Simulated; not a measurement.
# W2Cl8S, r2SCAN: a self-consistent calculation at fixed positions

Program: an electronic-structure code (development build), plane waves with its own PAW datasets. The cell is a crystal's, with a point defect. It was generated, and needn't be a real material. It carries a charge of -1 e.

## Input

Lengths are in Å, energies in eV and positions fractional. Keys for the starting density, mixing and convergence are left out.

```yaml
crystal:
  lattice:
    - [8.586875, 0.019939, -0.076336]
    - [-2.275652, 5.712106, 0.013128]
    - [-1.835963, -0.154968, 6.84131]
  atoms:
    - { symbol: W, position: [0.774733, 0.164399, 0.254856] }
    - { symbol: W, position: [0.220908, 0.861334, 0.757358] }
    - { symbol: Cl, position: [0.525853, 0.058559, 0.266198] }
    - { symbol: Cl, position: [0.472371, 0.913176, 0.718556] }
    - { symbol: Cl, position: [0.093604, 0.112664, 0.350786] }
    - { symbol: Cl, position: [0.909229, 0.880022, 0.667946] }
    - { symbol: S, position: [0.290048, 0.707132, 0.022405] }
    - { symbol: Cl, position: [0.726148, 0.451592, 0.440855] }
    - { symbol: Cl, position: [0.288813, 0.56457, 0.543301] }
    - { symbol: Cl, position: [0.899705, 0.752177, 0.139518] }
    - { symbol: Cl, position: [0.097875, 0.269606, 0.842965] }
kpoints:
  mp_grid: { grid: [3, 3, 3], shift: [0.0, 0.5, 0.0] }
magnetization:
  spin_polarized: false
scf:
  occupations: { method: fermi_dirac, width: 0.033 }
  lower_state_search: "off"
hamiltonian:
  pseudopotentials: { kind: paw }
  xc: r2scan
total_charge: -1
basis:
  ecutwfc: 500
```

## Result

- Free energy: -30359.9375 eV per cell, -2759.9943 eV per atom (its zero depends on the PAW datasets)
- Energy extrapolated to zero smearing: -30359.9152 eV per cell
- Valence electrons: 91
- k-points at the start of the run: 14
- Spin: not polarised

Electrons near each atom are the smooth valence density's integral over a sphere (radii in Å: W 1.40, Cl 1.28, S 1.32). The spheres may overlap, only waves up to 11 Å⁻¹ are summed, and the values aren't ionic charges.

| Atom | Electrons |
|---|---|
| W 1 | 12.32 |
| W 2 | 12.52 |
| Cl 3 | 6.57 |
| Cl 4 | 6.41 |
| Cl 5 | 6.15 |
| Cl 6 | 6.19 |
| S 7 | 5.48 |
| Cl 8 | 6.22 |
| Cl 9 | 6.18 |
| Cl 10 | 6.13 |
| Cl 11 | 6.14 |

Long-wave Fourier components of the smooth valence density, as the integral over the cell of the density times exp(-iG·r), in electrons:

| h k l | d, Å | Re | Im |
|---|---|---|---|
| 1 0 0 | 7.715 | 9.00 | -4.94 |
| 0 0 1 | 6.824 | -7.45 | -0.50 |
| 1 0 -1 | 5.926 | -24.4 | -5.90 |
| 0 1 0 | 5.716 | 18.9 | 5.21 |
| 1 -1 0 | 5.678 | -15.0 | 1.75 |
| 1 -1 -1 | 4.774 | -5.56 | -1.20 |
| 1 0 1 | 4.561 | 27.2 | -2.97 |
| 0 1 -1 | 4.433 | 21.0 | 3.45 |
| 0 1 1 | 4.332 | -15.8 | 5.46 |
| 1 -1 1 | 4.046 | -0.13 | 2.66 |
| 1 1 0 | 3.959 | 14.2 | -1.70 |
| 2 -1 0 | 3.921 | 23.7 | 0.26 |
| 2 0 0 | 3.857 | -13.6 | 2.10 |
| 2 -1 -1 | 3.832 | 8.05 | 5.78 |

This state isn't known to be the ground state.
